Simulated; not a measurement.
# WGe2, PBE: a self-consistent calculation at fixed positions

Program: an electronic-structure code (development build), plane waves with its own PAW datasets. The cell is strained, with displaced atoms. It was generated, and needn't be a real material.

## Input

Lengths are in Å, energies in eV and positions fractional. Keys for the starting density, mixing and convergence are left out.

```yaml
crystal:
  lattice:
    - [-0.022966, 3.173259, 0.019613]
    - [3.226106, -0.022966, 0.01722]
    - [1.578437, 1.548799, -4.276831]
  atoms:
    - { symbol: W, position: [0.014494, 0.963552, 0.014109] }
    - { symbol: Ge, position: [0.336796, 0.353432, 0.330663] }
    - { symbol: Ge, position: [0.643884, 0.63581, 0.667275] }
kpoints:
  mp_grid: { grid: [6, 6, 4], shift: [0.0, 0.5, 0.5] }
magnetization:
  spin_polarized: false
scf:
  occupations: { method: fermi_dirac }
  lower_state_search: "off"
hamiltonian:
  pseudopotentials: { kind: paw }
  xc: pbe
basis:
  ecutwfc: 420
```

## Result

- Free energy: -18974.1191 eV per cell, -6324.7064 eV per atom (its zero depends on the PAW datasets)
- Energy extrapolated to zero smearing: -18974.1030 eV per cell
- Valence electrons: 42
- k-points at the start of the run: 72
- Spin: not polarised

Electrons near each atom are the smooth valence density's integral over a sphere (radii in Å: W 1.40, Ge 1.40). The spheres may overlap, only waves up to 11 Å⁻¹ are summed, and the values aren't ionic charges.

| Atom | Electrons |
|---|---|
| W 1 | 12.65 |
| Ge 2 | 13.46 |
| Ge 3 | 13.36 |

Long-wave Fourier components of the smooth valence density, as its integral over the cell times exp(-iG·r), in electrons:

| h k l | d, Å | Re | Im |
|---|---|---|---|
| 0 0 1 | 4.295 | -1.17 | -0.98 |
| 0 1 0 | 3.031 | -5.04 | 1.29 |
| 0 1 1 | 3.009 | 0.24 | 0.77 |
| 1 0 0 | 2.988 | -3.69 | -1.35 |
| 1 0 1 | 2.964 | -1.23 | -1.88 |
| 1 -1 0 | 2.279 | 20.8 | -1.13 |
| 1 1 1 | 2.246 | 20.3 | 1.80 |
| 0 1 -1 | 2.153 | 19.4 | 1.81 |
| 0 0 2 | 2.147 | -3.69 | -0.89 |
| 1 0 -1 | 2.139 | 19.7 | 0.83 |
| 0 1 2 | 2.130 | 19.5 | 0.93 |
| 1 0 2 | 2.113 | 19.3 | -0.01 |
| 1 -1 -1 | 2.014 | -4.36 | -1.06 |
| 1 -1 1 | 2.012 | -2.60 | -1.76 |

This state isn't known to be the ground state.
